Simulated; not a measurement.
# LiOs3, r2SCAN: a self-consistent calculation at fixed positions

Program: an electronic-structure code (development build), plane waves with its own PAW datasets. The cell is disordered. It was generated, and needn't be a real material.

## Input

Lengths are in Å, energies in eV and positions fractional. Keys for the starting density, mixing and convergence are left out.

```yaml
crystal:
  lattice:
    - [3.683485, 0.159805, 0.104503]
    - [0.552856, 4.293475, -0.122072]
    - [-0.484947, 0.331033, 3.635865]
  atoms:
    - { symbol: Li, position: [0.774434, 0.43895, 0.22282] }
    - { symbol: Os, position: [0.903752, 0.046754, 0.785357] }
    - { symbol: Os, position: [0.461414, 0.971619, 0.24389] }
    - { symbol: Os, position: [0.316009, 0.429423, 0.642634] }
kpoints:
  mp_grid: { grid: [5, 4, 5], shift: [0.0, 0.5, 0.5] }
magnetization:
  spin_polarized: false
scf:
  occupations: { method: cold, width: 0.0515 }
  lower_state_search: "off"
hamiltonian:
  pseudopotentials: { kind: paw }
  xc: r2scan
basis:
  ecutwfc: 500
```

## Result

- Free energy: -34394.0730 eV per cell, -8598.5182 eV per atom (its zero depends on the PAW datasets)
- Energy extrapolated to zero smearing: -34394.0730 eV per cell
- Valence electrons: 51
- k-points at the start of the run: 50
- Spin: not polarised

Electrons near each atom are the smooth valence density's integral over a sphere (radii in Å: Li 1.40, Os 1.40). The spheres may overlap, only waves up to 11 Å⁻¹ are summed, and the values aren't ionic charges.

| Atom | Electrons |
|---|---|
| Li 1 | 3.96 |
| Os 2 | 15.22 |
| Os 3 | 15.10 |
| Os 4 | 14.99 |

Long-wave Fourier components of the smooth valence density, as its integral over the cell times exp(-iG·r), in electrons:

| h k l | d, Å | Re | Im |
|---|---|---|---|
| 0 1 0 | 4.260 | 10.2 | -7.37 |
| 0 0 1 | 3.658 | -3.58 | 6.01 |
| 1 0 0 | 3.613 | -5.60 | -4.14 |
| 1 1 0 | 3.030 | 0.52 | 6.36 |
| 0 1 1 | 2.865 | 12.9 | -3.12 |
| 1 0 -1 | 2.723 | 2.22 | -5.68 |
| 0 1 -1 | 2.693 | 0.50 | 6.03 |
| 1 -1 0 | 2.544 | 2.00 | 8.75 |
| 1 0 1 | 2.441 | 3.89 | 15.1 |
| 1 1 -1 | 2.389 | 13.1 | -16.2 |
| 1 1 1 | 2.281 | -9.62 | 7.29 |
| 1 -1 -1 | 2.210 | 6.99 | -15.7 |
| 0 2 0 | 2.130 | 14.7 | 4.38 |
| 1 2 0 | 1.994 | 2.28 | -5.96 |

This state isn't known to be the ground state.
